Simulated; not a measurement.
# O6Ba2Pr2, PBE +U: a self-consistent calculation at fixed positions

Program: an electronic-structure code (development build), plane waves with its own PAW datasets. The cell is a known structure type with other elements put in, at an estimated volume. It was generated, and needn't be a real material.

## Input

Lengths are in Å, energies in eV and positions fractional. Keys for the starting density, mixing and convergence are left out.

```yaml
crystal:
  lattice:
    - [-3.07807885, 3.0642277, 4.32230921]
    - [3.07807885, -3.0642277, 4.32230921]
    - [3.07807885, 3.0642277, -4.32230921]
  atoms:
    - { symbol: O, position: [0.2218, 0.2218, 0.5] }
    - { symbol: O, position: [0.2782, 0.7782, 0.0] }
    - { symbol: O, position: [0.7782, 0.7782, 0.5] }
    - { symbol: O, position: [0.7218, 0.2218, 0.0] }
    - { symbol: Ba, position: [0.25, 0.7515, 0.5015] }
    - { symbol: Ba, position: [0.75, 0.2485, 0.4985] }
    - { symbol: Pr, position: [0.0, 0.0, 0.0], spin: 2.0 }
    - { symbol: Pr, position: [0.5, 0.5, 0.0], spin: 2.0 }
    - { symbol: O, position: [0.25, 0.3025, 0.0525] }
    - { symbol: O, position: [0.75, 0.6975, 0.9475] }
kpoints:
  mp_grid: { grid: [4, 4, 4], shift: [0.0, 0.0, 0.0] }
magnetization:
  spin_polarized: true
scf:
  occupations: { method: fermi_dirac }
hamiltonian:
  pseudopotentials: { kind: paw }
  xc: pbe
  hubbard:
    projectors: all-electron-ortho-atomic
    sites: [{ species: Pr, l: f, u_eff: 4.7 }]
basis:
  ecutwfc: 420
```

## Result

- Free energy: -29184.3626 eV per cell, -2918.4363 eV per atom (its zero depends on the PAW datasets)
- Energy extrapolated to zero smearing: -29184.3626 eV per cell
- Valence electrons: 82
- k-points at the start of the run: 36 (the crystal's symmetry wasn't imposed)
- Spin: collinear
- Total spin moment of the cell: about 0.0 μB

Electrons near each atom are the smooth valence density's integral over a sphere (radii in Å: O 0.95, Ba 1.40, Pr 1.40). The spheres may overlap, only waves up to 11 Å⁻¹ are summed, and the values aren't ionic charges. The spin moments are the program's own, from other spheres that don't overlap.

| Atom | Electrons | Spin moment, μB |
|---|---|---|
| O 1 | 5.69 | 0.00 |
| O 2 | 5.69 | 0.00 |
| O 3 | 5.69 | 0.00 |
| O 4 | 5.69 | 0.00 |
| Ba 5 | 7.36 | 0.00 |
| Ba 6 | 7.36 | 0.00 |
| Pr 7 | 10.81 | 1.09 |
| Pr 8 | 10.81 | -1.09 |
| O 9 | 5.69 | 0.00 |
| O 10 | 5.69 | 0.00 |

Long-wave Fourier components of the smooth valence density, as its integral over the cell times exp(-iG·r), in electrons:

| h k l | d, Å | Re | Im |
|---|---|---|---|
| 1 0 -1 | 5.015 | -0.45 | 0.00 |
| 0 1 0 | 5.015 | 0.45 | 0.00 |
| 0 0 1 | 4.343 | 15.4 | 0.00 |
| 1 -1 0 | 4.343 | 15.4 | 0.00 |
| 1 1 -1 | 4.322 | 14.5 | 0.00 |
| 1 -1 -1 | 3.078 | 7.39 | 0.00 |
| 1 -1 1 | 3.064 | 9.27 | 0.00 |
| 0 2 -1 | 3.064 | 9.78 | 0.00 |
| 1 1 0 | 3.064 | 9.78 | 0.00 |
| 1 1 -2 | 3.064 | 9.78 | 0.00 |
| 2 0 -1 | 3.064 | 9.78 | 0.00 |
| 0 1 1 | 2.621 | -5.16 | 0.00 |
| 1 0 -2 | 2.621 | 5.16 | 0.00 |
| 1 -2 0 | 2.621 | -5.16 | 0.00 |

This state isn't known to be the ground state. An open f shell has many self-consistent states, and a run often ends in a higher one.
